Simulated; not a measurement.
# Ge2Pt2Sr, PBE: a self-consistent calculation at fixed positions

Program: an electronic-structure code (development build), plane waves with its own PAW datasets. The cell is a known structure type with other elements put in, at an estimated volume. It was generated, and needn't be a real material.

## Input

Lengths are in Å, energies in eV and positions fractional. Keys for the starting density, mixing and convergence are left out.

```yaml
crystal:
  lattice:
    - [0.0, 4.304661, 0.0]
    - [4.304661, 0.0, 0.0]
    - [2.15233, 2.15233, -5.247817]
  atoms:
    - { symbol: Ge, position: [0.386, 0.386, 0.228] }
    - { symbol: Ge, position: [0.614, 0.614, 0.772] }
    - { symbol: Pt, position: [0.75, 0.25, 0.5] }
    - { symbol: Pt, position: [0.25, 0.75, 0.5] }
    - { symbol: Sr, position: [0.0, 0.0, 0.0] }
kpoints:
  mp_grid: { grid: [5, 5, 4], shift: [0.5, 0.5, 0.0] }
magnetization:
  spin_polarized: false
scf:
  occupations: { method: fermi_dirac }
  lower_state_search: "off"
hamiltonian:
  pseudopotentials: { kind: paw }
  xc: pbe
basis:
  ecutwfc: 420
```

## Result

- Free energy: -37183.6059 eV per cell, -7436.7212 eV per atom (its zero depends on the PAW datasets)
- Energy extrapolated to zero smearing: -37183.5519 eV per cell
- Valence electrons: 74
- k-points at the start of the run: 33
- Spin: not polarised

Electrons near each atom are the smooth valence density's integral over a sphere (radii in Å: Ge 1.40, Pt 1.40, Sr 1.40). The spheres may overlap, only waves up to 11 Å⁻¹ are summed, and the values aren't ionic charges.

| Atom | Electrons |
|---|---|
| Ge 1 | 13.21 |
| Ge 2 | 13.21 |
| Pt 3 | 17.04 |
| Pt 4 | 17.04 |
| Sr 5 | 8.08 |

Long-wave Fourier components of the smooth valence density, as the integral over the cell of the density times exp(-iG·r), in electrons:

| h k l | d, Å | Re | Im |
|---|---|---|---|
| 0 0 1 | 5.248 | -19.5 | 0.00 |
| 0 1 1 | 3.983 | -10.6 | 0.00 |
| 1 0 1 | 3.983 | -10.6 | 0.00 |
| 0 1 0 | 3.983 | -10.6 | 0.00 |
| 1 0 0 | 3.983 | -10.6 | 0.00 |
| 1 1 1 | 3.044 | 2.12 | 0.00 |
| 1 -1 0 | 3.044 | 2.13 | 0.00 |
| 0 1 2 | 2.715 | 13.9 | 0.00 |
| 0 1 -1 | 2.715 | 13.9 | 0.00 |
| 1 0 2 | 2.715 | 13.9 | 0.00 |
| 1 0 -1 | 2.715 | 13.9 | 0.00 |
| 1 1 0 | 2.633 | 25.3 | 0.00 |
| 1 -1 1 | 2.633 | 25.3 | 0.00 |
| 1 -1 -1 | 2.633 | 25.3 | 0.00 |

This state isn't known to be the ground state.
